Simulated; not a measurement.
# Cu4Ce4Sn4Be, a composed functional: a self-consistent calculation at fixed positions

Program: an electronic-structure code (development build), plane waves with its own PAW datasets. The cell is a crystal's, with a point defect. It was generated, and needn't be a real material.

## Input

Lengths are in Å, energies in eV and positions fractional. Keys for the starting density, mixing and convergence are left out.

```yaml
crystal:
  lattice:
    - [6.908802, 4.004488, -0.023855]
    - [-2.299096, 3.997839, -0.013564]
    - [-0.00883, -0.031977, 7.933047]
  atoms:
    - { symbol: Cu, position: [0.165761, 0.500905, 0.253425] }
    - { symbol: Cu, position: [0.646206, 0.97846, 0.246754] }
    - { symbol: Cu, position: [0.327186, 0.018207, 0.733889] }
    - { symbol: Cu, position: [0.839721, 0.498218, 0.749553] }
    - { symbol: Ce, position: [0.996543, 0.990875, 0.982631] }
    - { symbol: Ce, position: [0.503258, 0.494225, 0.9914] }
    - { symbol: Ce, position: [0.0054, 0.011741, 0.494872] }
    - { symbol: Ce, position: [0.510899, 0.516688, 0.494496] }
    - { symbol: Sn, position: [0.180371, 0.497191, 0.748391] }
    - { symbol: Sn, position: [0.691818, 0.010218, 0.738071] }
    - { symbol: Sn, position: [0.34675, 0.021818, 0.248281] }
    - { symbol: Sn, position: [0.83863, 0.463008, 0.259946] }
    - { symbol: Be, position: [0.645878, 0.025809, 0.499744] }
kpoints:
  mp_grid: { grid: [3, 4, 3], shift: [0.0, 0.0, 0.5] }
magnetization:
  spin_polarized: false
scf:
  occupations: { method: fermi_dirac }
  lower_state_search: "off"
hamiltonian:
  pseudopotentials: { kind: paw }
  xc:
    exchange: { pbe: { weight: 1.0, kappa: 0.587, mu: 0.1038 } }
    correlation: lyp
basis:
  ecutwfc: 420
```

## Result

- Free energy: -75831.5690 eV per cell, -5833.1976 eV per atom (its zero depends on the PAW datasets)
- Energy extrapolated to zero smearing: -75831.0325 eV per cell
- Valence electrons: 182
- k-points at the start of the run: 19
- Spin: not polarised

Electrons near each atom are the smooth valence density's integral over a sphere (radii in Å: Cu 1.40, Ce 1.40, Sn 1.40, Be 1.31). The spheres may overlap, only waves up to 11 Å⁻¹ are summed, and the values aren't ionic charges.

| Atom | Electrons |
|---|---|
| Cu 1 | 18.43 |
| Cu 2 | 18.77 |
| Cu 3 | 18.46 |
| Cu 4 | 18.52 |
| Ce 5 | 9.27 |
| Ce 6 | 9.25 |
| Ce 7 | 9.32 |
| Ce 8 | 9.43 |
| Sn 9 | 12.49 |
| Sn 10 | 12.75 |
| Sn 11 | 12.48 |
| Sn 12 | 12.41 |
| Be 13 | 2.85 |

Long-wave Fourier components of the smooth valence density, as its integral over the cell times exp(-iG·r), in electrons:

| h k l | d, Å | Re | Im |
|---|---|---|---|
| 1 0 0 | 7.985 | -1.36 | 0.93 |
| 0 0 1 | 7.933 | -5.47 | 0.88 |
| 1 0 -1 | 5.645 | 1.62 | -5.30 |
| 1 0 1 | 5.611 | 0.47 | 4.43 |
| 0 1 0 | 4.612 | 1.16 | -4.45 |
| 1 1 0 | 3.999 | -28.6 | -0.25 |
| 0 1 -1 | 3.997 | -3.36 | 0.38 |
| 2 0 0 | 3.993 | -23.9 | -0.14 |
| 1 -1 0 | 3.988 | -25.1 | 2.31 |
| 0 1 1 | 3.977 | -0.52 | 0.63 |
| 0 0 2 | 3.966 | -76.7 | -0.84 |
| 1 1 -1 | 3.583 | -15.7 | -2.53 |
| 2 0 -1 | 3.575 | 27.1 | 9.67 |
| 1 -1 1 | 3.566 | 24.5 | 4.78 |

This state isn't known to be the ground state.
